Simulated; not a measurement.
# CaSe6Ti, r2SCAN: a self-consistent calculation at fixed positions

Program: an electronic-structure code (development build), plane waves with its own PAW datasets. The cell is a known structure type with other elements put in, at an estimated volume. It was generated, and needn't be a real material.

## Input

Lengths are in Å, energies in eV and positions fractional. Keys for the starting density, mixing and convergence are left out.

```yaml
crystal:
  lattice:
    - [3.551452, 2.050427, 5.799495]
    - [-3.551452, 2.050427, 5.799495]
    - [-3.551452, -6.151292, 0.0]
  atoms:
    - { symbol: Ca, position: [0.0, 0.5, 0.5] }
    - { symbol: Se, position: [0.468, 0.724, 0.234] }
    - { symbol: Se, position: [0.958, 0.234, 0.724] }
    - { symbol: Se, position: [0.958, 0.234, 0.234] }
    - { symbol: Se, position: [0.532, 0.276, 0.766] }
    - { symbol: Se, position: [0.042, 0.766, 0.766] }
    - { symbol: Se, position: [0.042, 0.766, 0.276] }
    - { symbol: Ti, position: [0.0, 0.0, 0.0] }
kpoints:
  mp_grid: { grid: [4, 3, 3], shift: [0.5, 0.0, 0.0] }
magnetization:
  spin_polarized: false
scf:
  occupations: { method: fermi_dirac, width: 0.1163 }
  lower_state_search: "off"
hamiltonian:
  pseudopotentials: { kind: paw }
  xc: r2scan
basis:
  ecutwfc: 500
```

## Result

- Free energy: -37196.6381 eV per cell, -4649.5798 eV per atom (its zero depends on the PAW datasets)
- Energy extrapolated to zero smearing: -37196.4509 eV per cell
- Valence electrons: 118
- k-points at the start of the run: 18
- Spin: not polarised

Electrons near each atom are the smooth valence density's integral over a sphere (radii in Å: Ca 1.40, Se 1.40, Ti 1.40). The spheres may overlap, only waves up to 11 Å⁻¹ are summed, and the values aren't ionic charges.

| Atom | Electrons |
|---|---|
| Ca 1 | 8.74 |
| Se 2 | 14.96 |
| Se 3 | 14.96 |
| Se 4 | 14.96 |
| Se 5 | 14.96 |
| Se 6 | 14.96 |
| Se 7 | 14.96 |
| Ti 8 | 11.51 |

Long-wave Fourier components of the smooth valence density, as its integral over the cell times exp(-iG·r), in electrons:

| h k l | d, Å | Re | Im |
|---|---|---|---|
| 0 1 0 | 5.800 | 3.10 | 0.00 |
| 1 0 -1 | 5.800 | 3.10 | 0.00 |
| 0 0 1 | 5.800 | 3.10 | 0.00 |
| 1 1 0 | 5.800 | 32.3 | 0.00 |
| 0 1 1 | 5.022 | 43.4 | 0.00 |
| 1 0 0 | 5.022 | 43.4 | 0.00 |
| 1 1 -1 | 5.022 | 43.4 | 0.00 |
| 0 1 -1 | 3.551 | -9.11 | 0.00 |
| 1 0 -2 | 3.551 | -9.12 | 0.00 |
| 1 -1 -1 | 3.551 | -9.12 | 0.00 |
| 1 1 1 | 3.551 | -7.63 | 0.00 |
| 1 2 0 | 3.551 | -7.62 | 0.00 |
| 2 1 -1 | 3.551 | -7.64 | 0.00 |
| 1 1 -2 | 3.029 | -6.33 | 0.00 |

This state isn't known to be the ground state.
